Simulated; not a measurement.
# Ge4Cu2Os4, r2SCAN: a self-consistent calculation at fixed positions

Program: an electronic-structure code (development build), plane waves with its own PAW datasets. The cell is a known structure type with other elements put in, at an estimated volume. It was generated, and needn't be a real material.

## Input

Lengths are in Å, energies in eV and positions fractional. Keys for the starting density, mixing and convergence are left out.

```yaml
crystal:
  lattice:
    - [5.009375, 0.0, 0.0]
    - [0.0, 3.995022, 0.0]
    - [0.0, 0.0, 6.819714]
  atoms:
    - { symbol: Ge, position: [0.25, 0.5, 0.803] }
    - { symbol: Ge, position: [0.75, 0.5, 0.197] }
    - { symbol: Cu, position: [0.0, 0.0, 0.0] }
    - { symbol: Cu, position: [0.5, 0.0, 0.0] }
    - { symbol: Os, position: [0.25, 0.5, 0.154] }
    - { symbol: Os, position: [0.75, 0.5, 0.846] }
    - { symbol: Os, position: [0.0, 0.5, 0.5] }
    - { symbol: Os, position: [0.5, 0.5, 0.5] }
    - { symbol: Ge, position: [0.25, 0.0, 0.374] }
    - { symbol: Ge, position: [0.75, 0.0, 0.626] }
kpoints:
  mp_grid: { grid: [4, 5, 3], shift: [0.0, 0.0, 0.5] }
magnetization:
  spin_polarized: false
scf:
  occupations: { method: fermi_dirac }
  lower_state_search: "off"
hamiltonian:
  pseudopotentials: { kind: paw }
  xc: r2scan
basis:
  ecutwfc: 500
```

## Result

- Free energy: -76061.1816 eV per cell, -7606.1182 eV per atom (its zero depends on the PAW datasets)
- Energy extrapolated to zero smearing: -76061.0723 eV per cell
- Valence electrons: 158
- k-points at the start of the run: 18
- Spin: not polarised

Electrons near each atom are the smooth valence density's integral over a sphere (radii in Å: Ge 1.40, Cu 1.40, Os 1.40). The spheres may overlap, only waves up to 11 Å⁻¹ are summed, and the values aren't ionic charges.

| Atom | Electrons |
|---|---|
| Ge 1 | 13.68 |
| Ge 2 | 13.68 |
| Cu 3 | 19.00 |
| Cu 4 | 19.00 |
| Os 5 | 15.43 |
| Os 6 | 15.43 |
| Os 7 | 15.66 |
| Os 8 | 15.66 |
| Ge 9 | 13.55 |
| Ge 10 | 13.55 |

Long-wave Fourier components of the smooth valence density, as its integral over the cell times exp(-iG·r), in electrons:

| h k l | d, Å | Re | Im |
|---|---|---|---|
| 0 0 1 | 6.820 | 13.9 | 0.00 |
| 1 0 1 | 4.037 | -14.0 | 0.00 |
| 1 0 -1 | 4.037 | 14.0 | 0.00 |
| 0 1 0 | 3.995 | -13.8 | 0.00 |
| 0 1 1 | 3.447 | 18.5 | 0.00 |
| 0 1 -1 | 3.447 | 18.5 | 0.00 |
| 0 0 2 | 3.410 | 27.6 | 0.00 |
| 1 1 1 | 2.840 | -16.9 | 0.00 |
| 1 1 -1 | 2.840 | 16.9 | 0.00 |
| 1 -1 1 | 2.840 | -16.9 | 0.00 |
| 1 -1 -1 | 2.840 | 16.9 | 0.00 |
| 1 0 2 | 2.819 | 14.0 | 0.00 |
| 1 0 -2 | 2.819 | -14.0 | 0.00 |
| 0 1 2 | 2.594 | 30.9 | 0.00 |

This state isn't known to be the ground state.
